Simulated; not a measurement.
# B2Ru3Er, r2SCAN: a self-consistent calculation at fixed positions

Program: an electronic-structure code (development build), plane waves with its own PAW datasets. The cell is strained, with displaced atoms. It was generated, and needn't be a real material.

## Input

Lengths are in Å, energies in eV and positions fractional. Keys for the starting density, mixing and convergence are left out.

```yaml
crystal:
  lattice:
    - [2.771223, 4.798277, -0.000312]
    - [-2.772667, 4.799111, -0.000733]
    - [0.000232, -0.000333, 3.058962]
  atoms:
    - { symbol: B, position: [0.30152, 0.331342, 0.995884] }
    - { symbol: B, position: [0.713805, 0.639832, 0.050492] }
    - { symbol: Ru, position: [0.514608, 0.491961, 0.441302] }
    - { symbol: Ru, position: [0.491355, 0.943138, 0.450138] }
    - { symbol: Ru, position: [0.999202, 0.487623, 0.41267] }
    - { symbol: Er, position: [0.974939, 0.983761, 0.99041] }
kpoints:
  mp_grid: { grid: [4, 4, 6], shift: [0.0, 0.0, 0.5] }
magnetization:
  spin_polarized: false
scf:
  occupations: { method: fermi_dirac }
  lower_state_search: standard
hamiltonian:
  pseudopotentials: { kind: paw }
  xc: r2scan
basis:
  ecutwfc: 500
```

## Result

- Free energy: -30082.2913 eV per cell, -5013.7152 eV per atom (its zero depends on the PAW datasets)
- Energy extrapolated to zero smearing: -30082.0677 eV per cell
- Valence electrons: 76
- k-points at the start of the run: 48
- Spin: not polarised

Electrons near each atom are the smooth valence density's integral over a sphere (radii in Å: B 1.15, Ru 1.40, Er 1.40). The spheres may overlap, only waves up to 11 Å⁻¹ are summed, and the values aren't ionic charges.

| Atom | Electrons |
|---|---|
| B 1 | 3.02 |
| B 2 | 3.87 |
| Ru 3 | 15.43 |
| Ru 4 | 15.51 |
| Ru 5 | 15.95 |
| Er 6 | 20.03 |

Long-wave Fourier components of the smooth valence density, as its integral over the cell times exp(-iG·r), in electrons:

| h k l | d, Å | Re | Im |
|---|---|---|---|
| 0 1 0 | 4.801 | 1.85 | 4.54 |
| 1 0 0 | 4.800 | 3.89 | 3.51 |
| 1 1 0 | 4.799 | 2.90 | -2.26 |
| 0 0 1 | 3.059 | -9.43 | -11.5 |
| 1 -1 0 | 2.772 | 7.21 | 2.56 |
| 1 2 0 | 2.771 | 8.56 | 0.24 |
| 2 1 0 | 2.771 | 4.84 | 9.94 |
| 0 1 -1 | 2.580 | 18.5 | -6.62 |
| 1 1 -1 | 2.580 | 19.8 | 2.65 |
| 1 0 1 | 2.580 | 21.2 | 3.74 |
| 1 0 -1 | 2.580 | 20.3 | -0.31 |
| 0 1 1 | 2.580 | 19.8 | 5.34 |
| 1 1 1 | 2.579 | 15.7 | 12.1 |
| 0 2 0 | 2.401 | 32.0 | 9.25 |

This state isn't known to be the ground state.
